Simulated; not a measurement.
# Mg2Fe2Er, PBE +U: a self-consistent calculation at fixed positions

Program: an electronic-structure code (development build), plane waves with its own PAW datasets. The cell is a known structure type with other elements put in, at an estimated volume. It was generated, and needn't be a real material.

## Input

Lengths are in Å, energies in eV and positions fractional. Keys for the starting density, mixing and convergence are left out.

```yaml
crystal:
  lattice:
    - [0.0, 3.81102031, 0.0]
    - [3.81102031, 0.0, 0.0]
    - [1.90551065, 1.90551065, -5.08876946]
  atoms:
    - { symbol: Mg, position: [0.378, 0.378, 0.244] }
    - { symbol: Mg, position: [0.622, 0.622, 0.756] }
    - { symbol: Fe, position: [0.75, 0.25, 0.5] }
    - { symbol: Fe, position: [0.25, 0.75, 0.5] }
    - { symbol: Er, position: [0.0, 0.0, 0.0] }
kpoints:
  mp_grid: { grid: [5, 5, 4], shift: [0.0, 0.0, 0.0] }
magnetization:
  spin_polarized: true
scf:
  occupations: { method: fermi_dirac }
hamiltonian:
  pseudopotentials: { kind: paw }
  xc: pbe
  hubbard:
    projectors: all-electron-ortho-atomic
    sites:
      - { species: Er, l: f, u_eff: 4.41 }
      - { species: Fe, l: d, u_eff: 2.13 }
basis:
  ecutwfc: 420
```

## Result

- Free energy: -24888.0880 eV per cell, -4977.6176 eV per atom (its zero depends on the PAW datasets)
- Energy extrapolated to zero smearing: -24888.0302 eV per cell
- Valence electrons: 74
- k-points at the start of the run: 51 (the crystal's symmetry wasn't imposed)
- Spin: collinear
- Total spin moment of the cell: about 0.8 μB

Electrons near each atom are the smooth valence density's integral over a sphere (radii in Å: Mg 1.40, Fe 1.40, Er 1.40). The spheres may overlap, only waves up to 11 Å⁻¹ are summed, and the values aren't ionic charges. The spin moments are the program's own, from other spheres that don't overlap.

| Atom | Electrons | Spin moment, μB |
|---|---|---|
| Mg 1 | 9.86 | -0.02 |
| Mg 2 | 9.86 | -0.02 |
| Fe 3 | 15.87 | 2.20 |
| Fe 4 | 15.87 | 2.20 |
| Er 5 | 19.99 | -3.19 |

Long-wave Fourier components of the smooth valence density, as its integral over the cell times exp(-iG·r), in electrons:

| h k l | d, Å | Re | Im |
|---|---|---|---|
| 0 0 1 | 5.089 | -9.10 | 0.00 |
| 0 1 1 | 3.569 | 4.88 | 0.00 |
| 1 0 1 | 3.569 | 4.88 | 0.00 |
| 0 1 0 | 3.569 | 4.88 | 0.00 |
| 1 0 0 | 3.569 | 4.88 | 0.00 |
| 1 -1 0 | 2.695 | 5.34 | 0.00 |
| 1 1 1 | 2.695 | 5.34 | 0.00 |
| 0 0 2 | 2.544 | 20.1 | 0.00 |
| 0 1 2 | 2.534 | 21.4 | 0.00 |
| 1 0 2 | 2.534 | 21.4 | 0.00 |
| 0 1 -1 | 2.534 | 21.4 | 0.00 |
| 1 0 -1 | 2.534 | 21.4 | 0.00 |
| 1 1 2 | 2.381 | 32.0 | 0.00 |
| 1 -1 1 | 2.381 | 32.0 | 0.00 |

This state isn't known to be the ground state. An open f shell has many self-consistent states, and a run often ends in a higher one.
